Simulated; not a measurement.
# W2Al2C2, r2SCAN: a self-consistent calculation at fixed positions

Program: an electronic-structure code (development build), plane waves with its own PAW datasets. The cell is a known structure type with other elements put in, then strained and with its atoms displaced. It was generated, and needn't be a real material.

## Input

Lengths are in Å, energies in eV and positions fractional. Keys for the starting density, mixing and convergence are left out.

```yaml
crystal:
  lattice:
    - [3.226905, 0.000248, 0.017195]
    - [1.612914, -6.999036, 0.067139]
    - [-0.01666, 0.026118, -3.154988]
  atoms:
    - { symbol: W, position: [0.962954, 0.209595, 0.783464] }
    - { symbol: W, position: [0.009055, 0.802566, 0.220593] }
    - { symbol: Al, position: [0.247615, 0.436638, 0.280207] }
    - { symbol: Al, position: [0.720733, 0.566671, 0.75078] }
    - { symbol: C, position: [0.444594, 0.08989, 0.224922] }
    - { symbol: C, position: [0.54197, 0.919953, 0.736786] }
kpoints:
  mp_grid: { grid: [6, 3, 6], shift: [0.0, 0.0, 0.5] }
magnetization:
  spin_polarized: false
scf:
  occupations: { method: fermi_dirac, width: 0.1474 }
  lower_state_search: "off"
hamiltonian:
  pseudopotentials: { kind: paw }
  xc: r2scan
basis:
  ecutwfc: 500
```

## Result

- Free energy: -22372.4210 eV per cell, -3728.7368 eV per atom (its zero depends on the PAW datasets)
- Energy extrapolated to zero smearing: -22372.3218 eV per cell
- Valence electrons: 42
- k-points at the start of the run: 54
- Spin: not polarised

Electrons near each atom are the smooth valence density's integral over a sphere (radii in Å: W 1.40, Al 1.40, C 1.06). The spheres may overlap, only waves up to 11 Å⁻¹ are summed, and the values aren't ionic charges.

| Atom | Electrons |
|---|---|
| W 1 | 12.64 |
| W 2 | 12.59 |
| Al 3 | 2.91 |
| Al 4 | 2.90 |
| C 5 | 3.72 |
| C 6 | 3.71 |

Long-wave Fourier components of the smooth valence density, as its integral over the cell times exp(-iG·r), in electrons:

| h k l | d, Å | Re | Im |
|---|---|---|---|
| 0 1 0 | 6.998 | 8.99 | -0.42 |
| 0 2 0 | 3.499 | -10.5 | 0.93 |
| 0 0 1 | 3.155 | 3.16 | 0.00 |
| 1 0 0 | 3.144 | 10.8 | 1.17 |
| 1 1 0 | 3.144 | 1.25 | 0.22 |
| 0 1 -1 | 2.894 | -9.71 | -0.02 |
| 0 1 1 | 2.858 | 11.5 | -0.89 |
| 1 -1 0 | 2.654 | -0.58 | 0.08 |
| 1 2 0 | 2.654 | -12.0 | -0.03 |
| 0 2 -1 | 2.363 | -4.47 | -0.11 |
| 0 3 0 | 2.333 | -7.91 | 0.89 |
| 0 2 1 | 2.324 | 0.91 | -0.53 |
| 1 1 -1 | 2.243 | -8.66 | -0.42 |
| 1 0 -1 | 2.234 | 3.92 | 0.23 |

This state isn't known to be the ground state.
